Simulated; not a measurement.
# Co4B4Y3C3, r2SCAN: a self-consistent calculation at fixed positions

Program: an electronic-structure code (development build), plane waves with its own PAW datasets. The cell is a known structure type with other elements put in, at an estimated volume. It was generated, and needn't be a real material.

## Input

Lengths are in Å, energies in eV and positions fractional. Keys for the starting density, mixing and convergence are left out.

```yaml
crystal:
  lattice:
    - [0.0, 3.562025, 0.0]
    - [3.562025, 0.0, 0.0]
    - [1.781012, 1.781012, -12.832608]
  atoms:
    - { symbol: Co, position: [0.10105, 0.60105, 0.7979] }
    - { symbol: Co, position: [0.60105, 0.10105, 0.7979] }
    - { symbol: Co, position: [0.89895, 0.39895, 0.2021] }
    - { symbol: Co, position: [0.39895, 0.89895, 0.2021] }
    - { symbol: B, position: [0.1471, 0.1471, 0.7058] }
    - { symbol: B, position: [0.8529, 0.8529, 0.2942] }
    - { symbol: B, position: [0.5578, 0.5578, 0.8844] }
    - { symbol: B, position: [0.4422, 0.4422, 0.1156] }
    - { symbol: "Y", position: [0.0, 0.0, 0.0] }
    - { symbol: C, position: [0.2037, 0.2037, 0.5926] }
    - { symbol: C, position: [0.7963, 0.7963, 0.4074] }
    - { symbol: C, position: [0.5, 0.5, 0.0] }
    - { symbol: "Y", position: [0.29935, 0.29935, 0.4013] }
    - { symbol: "Y", position: [0.70065, 0.70065, 0.5987] }
kpoints:
  mp_grid: { grid: [5, 5, 2], shift: [0.0, 0.0, 0.5] }
magnetization:
  spin_polarized: false
scf:
  occupations: { method: fermi_dirac, width: 0.021 }
  lower_state_search: "off"
hamiltonian:
  pseudopotentials: { kind: paw }
  xc: r2scan
basis:
  ecutwfc: 500
```

## Result

- Free energy: -33492.2229 eV per cell, -2392.3016 eV per atom (its zero depends on the PAW datasets)
- Energy extrapolated to zero smearing: -33492.2142 eV per cell
- Valence electrons: 125
- k-points at the start of the run: 15
- Spin: not polarised

Electrons near each atom are the smooth valence density's integral over a sphere (radii in Å: Co 1.39, B 1.15, Y 1.40, C 1.06). The spheres may overlap, only waves up to 11 Å⁻¹ are summed, and the values aren't ionic charges.

| Atom | Electrons |
|---|---|
| Co 1 | 17.16 |
| Co 2 | 17.16 |
| Co 3 | 17.16 |
| Co 4 | 17.16 |
| B 5 | 3.45 |
| B 6 | 3.45 |
| B 7 | 3.43 |
| B 8 | 3.43 |
| Y 9 | 8.97 |
| C 10 | 4.03 |
| C 11 | 4.03 |
| C 12 | 4.29 |
| Y 13 | 9.02 |
| Y 14 | 9.02 |

Long-wave Fourier components of the smooth valence density, as its integral over the cell times exp(-iG·r), in electrons:

| h k l | d, Å | Re | Im |
|---|---|---|---|
| 0 0 1 | 12.833 | 13.3 | 0.00 |
| 0 0 2 | 6.416 | -34.5 | 0.00 |
| 0 0 3 | 4.277 | -29.4 | 0.00 |
| 0 1 1 | 3.528 | 0.08 | 0.00 |
| 1 0 1 | 3.528 | 0.08 | 0.00 |
| 0 1 0 | 3.528 | 0.08 | 0.00 |
| 1 0 0 | 3.528 | 0.08 | 0.00 |
| 0 1 2 | 3.288 | 3.91 | 0.00 |
| 1 0 2 | 3.288 | 3.91 | 0.00 |
| 0 1 -1 | 3.288 | 3.91 | 0.00 |
| 1 0 -1 | 3.288 | 3.91 | 0.00 |
| 0 0 4 | 3.208 | 12.8 | 0.00 |
| 0 1 3 | 2.926 | -2.33 | 0.00 |
| 0 1 -2 | 2.926 | -2.33 | 0.00 |

This state isn't known to be the ground state.
